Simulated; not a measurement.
# F6ReK2, PBE: a self-consistent calculation at fixed positions

Program: an electronic-structure code (development build), plane waves with its own PAW datasets. The cell is a slab in vacuum. It was generated, and needn't be a real material.

## Input

Lengths are in Å, energies in eV and positions fractional. Keys for the starting density, mixing and convergence are left out.

```yaml
crystal:
  lattice:
    - [5.954814, 0.0, 0.0]
    - [-0.015546, 4.648968, 0.0]
    - [0.0, 0.0, 13.860915]
  atoms:
    - { symbol: F, position: [0.209232, 0.776841, 0.278644] }
    - { symbol: F, position: [0.941506, 0.796181, 0.09099] }
    - { symbol: F, position: [0.694806, 0.768255, 0.27925] }
    - { symbol: F, position: [0.192724, 0.245769, 0.03272] }
    - { symbol: F, position: [0.713701, 0.228871, 0.037982] }
    - { symbol: F, position: [0.462328, 0.231491, 0.219565] }
    - { symbol: Re, position: [0.447831, 0.993718, 0.335876] }
    - { symbol: K, position: [0.967232, 0.308705, 0.215533] }
    - { symbol: K, position: [0.453822, 0.706094, 0.096741] }
kpoints:
  mp_grid: { grid: [3, 4, 1], shift: [0.0, 0.5, 0.0] }
magnetization:
  spin_polarized: false
scf:
  occupations: { method: fermi_dirac }
  lower_state_search: "off"
hamiltonian:
  pseudopotentials: { kind: paw }
  xc: pbe
basis:
  ecutwfc: 420
```

## Result

- Free energy: -18786.6088 eV per cell, -2087.4010 eV per atom (its zero depends on the PAW datasets)
- Energy extrapolated to zero smearing: -18786.2952 eV per cell
- Valence electrons: 75
- k-points at the start of the run: 6
- Spin: not polarised

Electrons near each atom are the smooth valence density's integral over a sphere (radii in Å: F 0.96, Re 1.40, K 1.40). The spheres may overlap, only waves up to 11 Å⁻¹ are summed, and the values aren't ionic charges.

| Atom | Electrons |
|---|---|
| F 1 | 6.69 |
| F 2 | 6.49 |
| F 3 | 6.66 |
| F 4 | 6.46 |
| F 5 | 6.45 |
| F 6 | 6.66 |
| Re 7 | 13.63 |
| K 8 | 7.80 |
| K 9 | 7.80 |

Long-wave Fourier components of the smooth valence density, as the integral over the cell of the density times exp(-iG·r), in electrons:

| h k l | d, Å | Re | Im |
|---|---|---|---|
| 0 0 1 | 13.861 | 20.1 | -52.8 |
| 0 0 2 | 6.931 | -14.1 | -8.91 |
| 1 0 0 | 5.955 | -11.5 | -3.63 |
| 1 0 1 | 5.471 | 3.57 | 12.8 |
| 1 0 -1 | 5.471 | 9.94 | -7.65 |
| 0 1 0 | 4.649 | 12.3 | 0.31 |
| 0 0 3 | 4.620 | 17.6 | 0.37 |
| 1 0 2 | 4.517 | 10.2 | -7.22 |
| 1 0 -2 | 4.517 | 2.38 | 11.9 |
| 0 1 1 | 4.408 | -0.45 | -16.6 |
| 0 1 -1 | 4.408 | -9.92 | 2.63 |
| 0 1 2 | 3.861 | -7.57 | 2.29 |
| 0 1 -2 | 3.861 | -0.33 | -16.8 |
| 1 -1 0 | 3.670 | -8.50 | -1.16 |

This state isn't known to be the ground state.
